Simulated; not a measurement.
# SmPb2Si2, PBE: a self-consistent calculation at fixed positions

Program: an electronic-structure code (development build), plane waves with its own PAW datasets. The cell is a known structure type with other elements put in, then strained and with its atoms displaced. It was generated, and needn't be a real material.

## Input

Lengths are in Å, energies in eV and positions fractional. Keys for the starting density, mixing and convergence are left out.

```yaml
crystal:
  lattice:
    - [4.675651, 0.017951, 0.006924]
    - [-2.32228, 4.045831, -0.029543]
    - [0.011078, -0.048183, 7.605843]
  atoms:
    - { symbol: Sm, position: [0.036616, 0.989892, 0.010539], spin: 5.0 }
    - { symbol: Pb, position: [0.3176, 0.61609, 0.64369] }
    - { symbol: Pb, position: [0.658485, 0.354965, 0.392523] }
    - { symbol: Si, position: [0.372673, 0.674987, 0.259685] }
    - { symbol: Si, position: [0.61034, 0.268807, 0.739474] }
kpoints:
  mp_grid: { grid: [5, 5, 3], shift: [0.5, 0.0, 0.5] }
magnetization:
  spin_polarized: true
scf:
  occupations: { method: fermi_dirac }
hamiltonian:
  pseudopotentials: { kind: paw }
  xc: pbe
basis:
  ecutwfc: 420
```

## Result

- Free energy: -33328.2891 eV per cell, -6665.6578 eV per atom (its zero depends on the PAW datasets)
- Energy extrapolated to zero smearing: -33328.1458 eV per cell
- Valence electrons: 52
- k-points at the start of the run: 38
- Spin: collinear
- Total spin moment of the cell: about 6.0 μB

Electrons near each atom are the smooth valence density's integral over a sphere (radii in Å: Sm 1.40, Pb 1.40, Si 1.40). The spheres may overlap, only waves up to 11 Å⁻¹ are summed, and the values aren't ionic charges. The spin moments are the program's own, from other spheres that don't overlap.

| Atom | Electrons | Spin moment, μB |
|---|---|---|
| Sm 1 | 13.67 | 5.75 |
| Pb 2 | 12.13 | 0.00 |
| Pb 3 | 12.13 | 0.00 |
| Si 4 | 3.12 | -0.01 |
| Si 5 | 3.22 | -0.01 |

Long-wave Fourier components of the smooth valence density, as its integral over the cell times exp(-iG·r), in electrons:

| h k l | d, Å | Re | Im |
|---|---|---|---|
| 0 0 1 | 7.605 | -3.74 | 1.05 |
| 1 0 0 | 4.064 | -1.47 | -3.39 |
| 0 1 0 | 4.054 | -3.25 | -0.72 |
| 1 -1 0 | 4.037 | 2.68 | -2.86 |
| 0 0 2 | 3.803 | 6.68 | -1.38 |
| 0 1 -1 | 3.597 | 24.3 | 4.36 |
| 1 0 -1 | 3.590 | 7.38 | -2.48 |
| 1 -1 1 | 3.579 | 4.65 | -2.91 |
| 1 0 1 | 3.579 | 24.5 | -3.75 |
| 0 1 1 | 3.559 | 12.5 | 0.54 |
| 1 -1 -1 | 3.553 | 22.6 | -0.41 |
| 0 1 -2 | 2.792 | -0.91 | -1.43 |
| 1 0 -2 | 2.782 | 20.7 | 2.88 |
| 1 -1 2 | 2.780 | 20.7 | -6.54 |

This state isn't known to be the ground state. An open f shell has many self-consistent states, and a run often ends in a higher one.
